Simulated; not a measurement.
# Gd2As2, a composed functional: a self-consistent calculation at fixed positions

Program: an electronic-structure code (development build), plane waves with its own PAW datasets. The cell is strained, with displaced atoms. It was generated, and needn't be a real material.

## Input

Lengths are in Å, energies in eV and positions fractional. Keys for the starting density, mixing and convergence are left out.

```yaml
crystal:
  lattice:
    - [-3.014639, -0.004254, 2.975911]
    - [2.9743, -0.081738, 2.935572]
    - [-0.077484, 5.909306, -0.085992]
  atoms:
    - { symbol: Gd, position: [0.95361, 0.992034, 0.014967] }
    - { symbol: Gd, position: [0.519533, 0.491764, 0.474221] }
    - { symbol: As, position: [0.996136, 0.021794, 0.489532] }
    - { symbol: As, position: [0.487026, 0.459582, 0.018011] }
kpoints:
  mp_grid: { grid: [4, 4, 3], shift: [0.0, 0.0, 0.0] }
magnetization:
  spin_polarized: false
scf:
  occupations: { method: fermi_dirac }
  lower_state_search: "off"
hamiltonian:
  pseudopotentials: { kind: paw }
  xc: { exchange: slater, correlation: lyp }
basis:
  ecutwfc: 420
```

## Result

- Free energy: -27555.3962 eV per cell, -6888.8491 eV per atom (its zero depends on the PAW datasets)
- Energy extrapolated to zero smearing: -27554.5520 eV per cell
- Valence electrons: 66
- k-points at the start of the run: 26
- Spin: not polarised

Electrons near each atom are the smooth valence density's integral over a sphere (radii in Å: Gd 1.40, As 1.40). The spheres may overlap, only waves up to 11 Å⁻¹ are summed, and the values aren't ionic charges.

| Atom | Electrons |
|---|---|
| Gd 1 | 15.83 |
| Gd 2 | 15.85 |
| As 3 | 14.13 |
| As 4 | 14.16 |

Long-wave Fourier components of the smooth valence density, as the integral over the cell of the density times exp(-iG·r), in electrons:

| h k l | d, Å | Re | Im |
|---|---|---|---|
| 0 0 1 | 5.906 | 0.07 | -6.32 |
| 1 0 0 | 4.236 | -0.43 | 4.77 |
| 0 1 0 | 4.176 | 0.27 | -4.75 |
| 0 1 -1 | 3.474 | 2.14 | -1.36 |
| 1 0 -1 | 3.446 | 0.21 | -0.57 |
| 1 0 1 | 3.438 | 1.16 | 2.12 |
| 0 1 1 | 3.349 | 1.10 | 1.18 |
| 1 -1 0 | 2.994 | 40.3 | 0.57 |
| 1 1 0 | 2.955 | 39.4 | 4.89 |
| 0 0 2 | 2.953 | 39.5 | 0.41 |
| 1 -1 1 | 2.699 | -0.24 | -3.28 |
| 1 1 -1 | 2.674 | -1.39 | 11.8 |
| 1 -1 -1 | 2.642 | 0.03 | 4.75 |
| 1 1 1 | 2.612 | -0.44 | 3.79 |

This state isn't known to be the ground state. Spin polarisation was switched off, and a magnetic state may lie much lower.
